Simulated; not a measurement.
# AuLu, a composed functional: a self-consistent calculation at fixed positions

Program: an electronic-structure code (development build), plane waves with its own PAW datasets. The cell is strained, with displaced atoms. It was generated, and needn't be a real material.

## Input

Lengths are in Å, energies in eV and positions fractional. Keys for the starting density, mixing and convergence are left out.

```yaml
crystal:
  lattice:
    - [3.43973, 0.002198, 0.003311]
    - [0.002198, 3.440619, 0.002972]
    - [0.003311, 0.002972, 3.43998]
  atoms:
    - { symbol: Au, position: [0.010151, 0.968146, 0.00298] }
    - { symbol: Lu, position: [0.48025, 0.488111, 0.537297] }
kpoints:
  mp_grid: { grid: [3, 3, 3], shift: [0, 0, 0] }
magnetization:
  spin_polarized: false
scf:
  occupations: { method: fermi_dirac }
hamiltonian:
  pseudopotentials: { kind: paw }
  xc:
    exchange: pbe
    correlation: pbe
    exx: { coeff: 0.358, omega: 0.262 }
basis:
  ecutwfc: 420
```

## Result

The hybrid ran on the mesh above. Its free energy and density were then corrected to a 5×5×5 mesh, by adding the change that a PBE run showed between the two meshes.

- Free energy: -27887.0479 eV per cell, -13943.5240 eV per atom (its zero depends on the PAW datasets)
- Valence electrons: 44
- k-points at the start of the run: 14
- Spin: not polarised

Electrons near each atom are the smooth valence density's integral over a sphere (radii in Å: Au 1.40, Lu 1.40). The spheres may overlap, only waves up to 11 Å⁻¹ are summed, and the values aren't ionic charges.

| Atom | Electrons |
|---|---|
| Au 1 | 18.06 |
| Lu 2 | 22.92 |

Long-wave Fourier components of the smooth valence density, as its integral over the cell times exp(-iG·r), in electrons:

| h k l | d, Å | Re | Im |
|---|---|---|---|
| 0 1 0 | 3.441 | -5.55 | 1.24 |
| 0 0 1 | 3.440 | -4.83 | 4.06 |
| 1 0 0 | 3.440 | -5.23 | -3.14 |
| 0 1 1 | 2.435 | 24.0 | -0.67 |
| 1 0 1 | 2.435 | 24.2 | -2.42 |
| 1 1 0 | 2.434 | 23.9 | 4.22 |
| 1 -1 0 | 2.431 | 23.9 | -1.72 |
| 0 1 -1 | 2.431 | 23.3 | 6.56 |
| 1 0 -1 | 2.430 | 23.3 | 4.79 |
| 1 1 1 | 1.989 | -5.72 | 1.25 |
| 1 -1 1 | 1.985 | -5.73 | 0.39 |
| 1 -1 -1 | 1.985 | -5.40 | -5.17 |
| 1 1 -1 | 1.985 | -4.60 | -4.20 |
| 0 2 0 | 1.720 | 15.2 | 3.62 |

This state isn't known to be the ground state.
